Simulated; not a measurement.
# Si2Ta6B, a composed functional: a self-consistent calculation at fixed positions

Program: an electronic-structure code (development build), plane waves with its own PAW datasets. The cell is a known structure type with other elements put in, then strained and with its atoms displaced. It was generated, and needn't be a real material.

## Input

Lengths are in Å, energies in eV and positions fractional. Keys for the starting density, mixing and convergence are left out.

```yaml
crystal:
  lattice:
    - [3.544015, 6.039507, -0.004611]
    - [-3.30461, 5.901286, -0.011488]
    - [0.003375, -0.004561, 3.329506]
  atoms:
    - { symbol: Si, position: [0.323589, 0.340191, 0.504909] }
    - { symbol: Si, position: [0.669785, 0.65568, 0.548958] }
    - { symbol: Ta, position: [0.599532, 0.404026, 0.986279] }
    - { symbol: Ta, position: [0.382274, 0.003889, 0.011279] }
    - { symbol: Ta, position: [0.016987, 0.57659, 0.001754] }
    - { symbol: Ta, position: [0.238212, 0.760156, 0.525007] }
    - { symbol: Ta, position: [0.737545, 0.987676, 0.477514] }
    - { symbol: Ta, position: [0.978193, 0.268898, 0.531632] }
    - { symbol: B, position: [0.01622, 0.970695, 0.969413] }
kpoints:
  mp_grid: { grid: [3, 3, 5], shift: [0.5, 0.0, 0.5] }
magnetization:
  spin_polarized: false
scf:
  occupations: { method: fermi_dirac }
  lower_state_search: "off"
hamiltonian:
  pseudopotentials: { kind: paw }
  xc:
    exchange: { pbe: { weight: 1.0, kappa: 1.004, mu: 0.2129 } }
    correlation: pbe
basis:
  ecutwfc: 420
```

## Result

- Free energy: -60995.9884 eV per cell, -6777.3320 eV per atom (its zero depends on the PAW datasets)
- Energy extrapolated to zero smearing: -60995.8704 eV per cell
- Valence electrons: 89
- k-points at the start of the run: 23
- Spin: not polarised

Electrons near each atom are the smooth valence density's integral over a sphere (radii in Å: Si 1.40, Ta 1.40, B 1.15). The spheres may overlap, only waves up to 11 Å⁻¹ are summed, and the values aren't ionic charges.

| Atom | Electrons |
|---|---|
| Si 1 | 4.01 |
| Si 2 | 4.08 |
| Ta 3 | 11.35 |
| Ta 4 | 11.31 |
| Ta 5 | 11.45 |
| Ta 6 | 11.62 |
| Ta 7 | 11.36 |
| Ta 8 | 11.56 |
| B 9 | 3.02 |

Long-wave Fourier components of the smooth valence density, as its integral over the cell times exp(-iG·r), in electrons:

| h k l | d, Å | Re | Im |
|---|---|---|---|
| 1 0 0 | 6.043 | 4.45 | -0.97 |
| 1 1 0 | 5.967 | 2.62 | -1.25 |
| 0 1 0 | 5.837 | 1.73 | -0.09 |
| 2 1 0 | 3.501 | -12.0 | 0.26 |
| 1 -1 0 | 3.422 | -14.9 | -1.71 |
| 1 2 0 | 3.381 | -12.7 | 0.76 |
| 0 0 1 | 3.329 | -1.11 | 2.51 |
| 2 0 0 | 3.022 | 2.51 | -1.76 |
| 2 2 0 | 2.983 | 3.98 | -1.88 |
| 0 2 0 | 2.918 | 6.50 | 4.26 |
| 1 0 1 | 2.917 | -6.55 | -0.87 |
| 1 0 -1 | 2.916 | -8.23 | -3.52 |
| 1 1 -1 | 2.911 | -9.02 | -2.92 |
| 1 1 1 | 2.904 | -4.72 | 1.56 |

This state isn't known to be the ground state.
